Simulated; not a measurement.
# Sm4In2, PBE +U: a self-consistent calculation at fixed positions

Program: an electronic-structure code (development build), plane waves with its own PAW datasets. The cell matches entry 1539141 of the Crystallography Open Database, at 1.020 times its volume per atom.

## Input

Lengths are in Å, energies in eV and positions fractional. Keys for the starting density, mixing and convergence are left out.

```yaml
crystal:
  lattice:
    - [5.48959004, 0.0, 0.0]
    - [-2.74479502, 4.75412186, 0.0]
    - [0.0, 0.0, 6.85041251]
  atoms:
    - { symbol: Sm, position: [0.3333, 0.6667, 0.75], spin: 5.0 }
    - { symbol: Sm, position: [0.6666, 0.3333, 0.25], spin: 5.0 }
    - { symbol: In, position: [0.3333, 0.6667, 0.25], spin: 0.0 }
    - { symbol: In, position: [0.6666, 0.3333, 0.75], spin: 0.0 }
    - { symbol: Sm, position: [0.0, 0.0, 0.0], spin: 5.0 }
    - { symbol: Sm, position: [0.0, 0.0, 0.5], spin: 5.0 }
kpoints:
  mp_grid: { grid: [4, 4, 3], shift: [0.0, 0.0, 0.5] }
magnetization:
  spin_polarized: true
scf:
  occupations: { method: gaussian, width: 0.0363 }
hamiltonian:
  pseudopotentials: { kind: paw }
  xc: pbe
  hubbard:
    projectors: all-electron-ortho-atomic
    sites: [{ species: Sm, l: f, u_eff: 2.72 }]
basis:
  ecutwfc: 420
```

## Result

- Free energy: -44173.9010 eV per cell, -7362.3168 eV per atom (its zero depends on the PAW datasets)
- Energy extrapolated to zero smearing: -44173.8985 eV per cell
- Valence electrons: 90
- k-points at the start of the run: 26 (the crystal's symmetry wasn't imposed)
- Spin: collinear
- Total spin moment of the cell: about 24.5 μB

Electrons near each atom are the smooth valence density's integral over a sphere (radii in Å: Sm 1.40, In 1.40). The spheres may overlap, only waves up to 11 Å⁻¹ are summed, and the values aren't ionic charges. The spin moments are the program's own, from other spheres that don't overlap.

| Atom | Electrons | Spin moment, μB |
|---|---|---|
| Sm 1 | 13.85 | 5.82 |
| Sm 2 | 13.85 | 5.82 |
| In 3 | 11.56 | -0.01 |
| In 4 | 11.56 | -0.01 |
| Sm 5 | 13.83 | 5.94 |
| Sm 6 | 13.83 | 5.94 |

Long-wave Fourier components of the smooth valence density, as its integral over the cell times exp(-iG·r), in electrons:

| h k l | d, Å | Re | Im |
|---|---|---|---|
| 1 0 0 | 4.754 | 1.81 | -0.01 |
| 1 -1 0 | 4.754 | 1.81 | -0.01 |
| 0 1 0 | 4.754 | 1.82 | 0.00 |
| 1 0 1 | 3.906 | 2.68 | 0.00 |
| 1 0 -1 | 3.906 | -2.68 | 0.00 |
| 1 -1 1 | 3.906 | -2.69 | 0.00 |
| 1 -1 -1 | 3.906 | 2.69 | 0.00 |
| 0 1 1 | 3.906 | -2.68 | 0.00 |
| 0 1 -1 | 3.906 | 2.68 | 0.00 |
| 0 0 2 | 3.425 | -16.9 | 0.00 |
| 1 0 2 | 2.779 | 31.4 | 0.00 |
| 1 0 -2 | 2.779 | 31.4 | 0.00 |
| 1 -1 2 | 2.779 | 31.4 | 0.00 |
| 1 -1 -2 | 2.779 | 31.4 | 0.00 |

This state isn't known to be the ground state. An open f shell has many self-consistent states, and a run often ends in a higher one.
